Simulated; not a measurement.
# SrSb2O6, PBE0: a self-consistent calculation at fixed positions

Program: an electronic-structure code (development build), plane waves with its own PAW datasets. The cell matches entry 2009657 of the Crystallography Open Database, at 1.027 times its volume per atom.

## Input

Lengths are in Å, energies in eV and positions fractional. Keys for the starting density, mixing and convergence are left out.

```yaml
crystal:
  lattice:
    - [2.659922, 4.607118, 0.0]
    - [-2.659922, 4.607118, 0.0]
    - [0.0, 0.0, 5.414186]
  atoms:
    - { symbol: Sr, position: [0.0, 0.0, 0.0] }
    - { symbol: Sb, position: [0.33333, 0.33334, 0.5] }
    - { symbol: Sb, position: [0.66667, 0.66666, 0.5] }
    - { symbol: O, position: [0.3798, 0.6202, 0.3035] }
    - { symbol: O, position: [0.0, 0.3798, 0.3035] }
    - { symbol: O, position: [0.6202, 0.0, 0.3035] }
    - { symbol: O, position: [0.0, 0.6202, 0.6965] }
    - { symbol: O, position: [0.6202, 0.3798, 0.6965] }
    - { symbol: O, position: [0.3798, 0.0, 0.6965] }
kpoints:
  mp_grid: { grid: [3, 3, 2], shift: [0, 0, 0] }
magnetization:
  spin_polarized: false
scf:
  occupations: { method: cold, width: 0.0361 }
hamiltonian:
  pseudopotentials: { kind: paw }
  xc: pbe0
total_charge: 2
basis:
  ecutwfc: 420
```

## Result

The hybrid ran on the mesh above. Its free energy and density were then corrected to a 4×4×4 mesh, by adding the change that a PBE run showed between the two meshes.

- Free energy: -19937.6057 eV per cell, -2215.2895 eV per atom (its zero depends on the PAW datasets)
- Valence electrons: 74
- k-points at the start of the run: 6
- Spin: not polarised

Electrons near each atom are the smooth valence density's integral over a sphere (radii in Å: Sr 1.40, Sb 1.40, O 0.95). The spheres may overlap, only waves up to 11 Å⁻¹ are summed, and the values aren't ionic charges.

| Atom | Electrons |
|---|---|
| Sr 1 | 7.88 |
| Sb 2 | 13.90 |
| Sb 3 | 13.90 |
| O 4 | 5.67 |
| O 5 | 5.67 |
| O 6 | 5.67 |
| O 7 | 5.67 |
| O 8 | 5.67 |
| O 9 | 5.67 |

Long-wave Fourier components of the smooth valence density, as its integral over the cell times exp(-iG·r), in electrons:

| h k l | d, Å | Re | Im |
|---|---|---|---|
| 0 0 1 | 5.414 | -27.6 | 0.00 |
| 0 1 0 | 4.607 | -9.30 | 0.00 |
| 1 1 0 | 4.607 | -9.30 | 0.00 |
| 1 0 0 | 4.607 | -9.30 | 0.00 |
| 0 1 1 | 3.509 | 16.6 | 0.00 |
| 0 1 -1 | 3.509 | 16.6 | 0.00 |
| 1 1 1 | 3.509 | 16.6 | 0.00 |
| 1 1 -1 | 3.509 | 16.6 | 0.00 |
| 1 0 1 | 3.509 | 16.6 | 0.00 |
| 1 0 -1 | 3.509 | 16.6 | 0.00 |
| 0 0 2 | 2.707 | 0.82 | 0.00 |
| 1 2 0 | 2.660 | 8.35 | 0.00 |
| 1 -1 0 | 2.660 | 8.35 | 0.00 |
| 2 1 0 | 2.660 | 8.35 | 0.00 |

This state isn't known to be the ground state.
